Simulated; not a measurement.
# O2La2SeS, a composed functional: a self-consistent calculation at fixed positions

Program: an electronic-structure code (development build), plane waves with its own PAW datasets. The cell is a crystal's, with a point defect. It was generated, and needn't be a real material.

## Input

Lengths are in Å, energies in eV and positions fractional. Keys for the starting density, mixing and convergence are left out.

```yaml
crystal:
  lattice:
    - [4.368306, 0.156795, -0.006861]
    - [-2.048364, 3.781116, 0.043532]
    - [-0.011757, 0.079357, 7.647299]
  atoms:
    - { symbol: O, position: [0.668579, 0.349192, 0.626922] }
    - { symbol: O, position: [0.333147, 0.67512, 0.372242] }
    - { symbol: La, position: [0.652785, 0.334542, 0.277482] }
    - { symbol: La, position: [0.328911, 0.677551, 0.720075] }
    - { symbol: Se, position: [0.999066, 0.990587, 0.00787] }
    - { symbol: S, position: [0.075264, 0.991919, 0.48783] }
kpoints:
  mp_grid: { grid: [3, 3, 2], shift: [0, 0, 0] }
magnetization:
  spin_polarized: false
scf:
  occupations: { method: gaussian, width: 0.1895 }
hamiltonian:
  pseudopotentials: { kind: paw }
  xc: { preset: r2scan0, exx: 0.151 }
basis:
  ecutwfc: 500
```

## Result

The hybrid ran on the mesh above. Its free energy and density were then corrected to a 5×5×3 mesh, by adding the change that an r2SCAN run showed between the two meshes.

- Free energy: -20056.6613 eV per cell, -3342.7769 eV per atom (its zero depends on the PAW datasets)
- Valence electrons: 56
- k-points at the start of the run: 10
- Spin: not polarised

Electrons near each atom are the smooth valence density's integral over a sphere (radii in Å: O 0.95, La 1.40, Se 1.40, S 1.32). The spheres may overlap, only waves up to 11 Å⁻¹ are summed, and the values aren't ionic charges.

| Atom | Electrons |
|---|---|
| O 1 | 5.58 |
| O 2 | 5.53 |
| La 3 | 8.04 |
| La 4 | 8.03 |
| Se 5 | 15.06 |
| S 6 | 5.24 |

Long-wave Fourier components of the smooth valence density, as its integral over the cell times exp(-iG·r), in electrons:

| h k l | d, Å | Re | Im |
|---|---|---|---|
| 0 0 1 | 7.646 | -1.61 | -1.15 |
| 1 0 0 | 3.916 | 4.88 | -1.82 |
| 0 1 0 | 3.852 | 5.62 | 1.46 |
| 0 0 2 | 3.823 | 5.38 | -0.93 |
| 1 -1 0 | 3.684 | 5.18 | -3.43 |
| 1 0 1 | 3.495 | 15.5 | 1.23 |
| 1 0 -1 | 3.475 | 11.6 | 1.88 |
| 0 1 1 | 3.469 | 10.7 | -0.79 |
| 0 1 -1 | 3.411 | 15.3 | 1.25 |
| 1 -1 -1 | 3.337 | 15.0 | 2.46 |
| 1 -1 1 | 3.301 | 11.1 | 0.10 |
| 1 0 2 | 2.745 | 20.9 | -1.51 |
| 0 1 2 | 2.742 | 10.5 | 0.49 |
| 1 0 -2 | 2.726 | 9.92 | 0.12 |

This state isn't known to be the ground state.
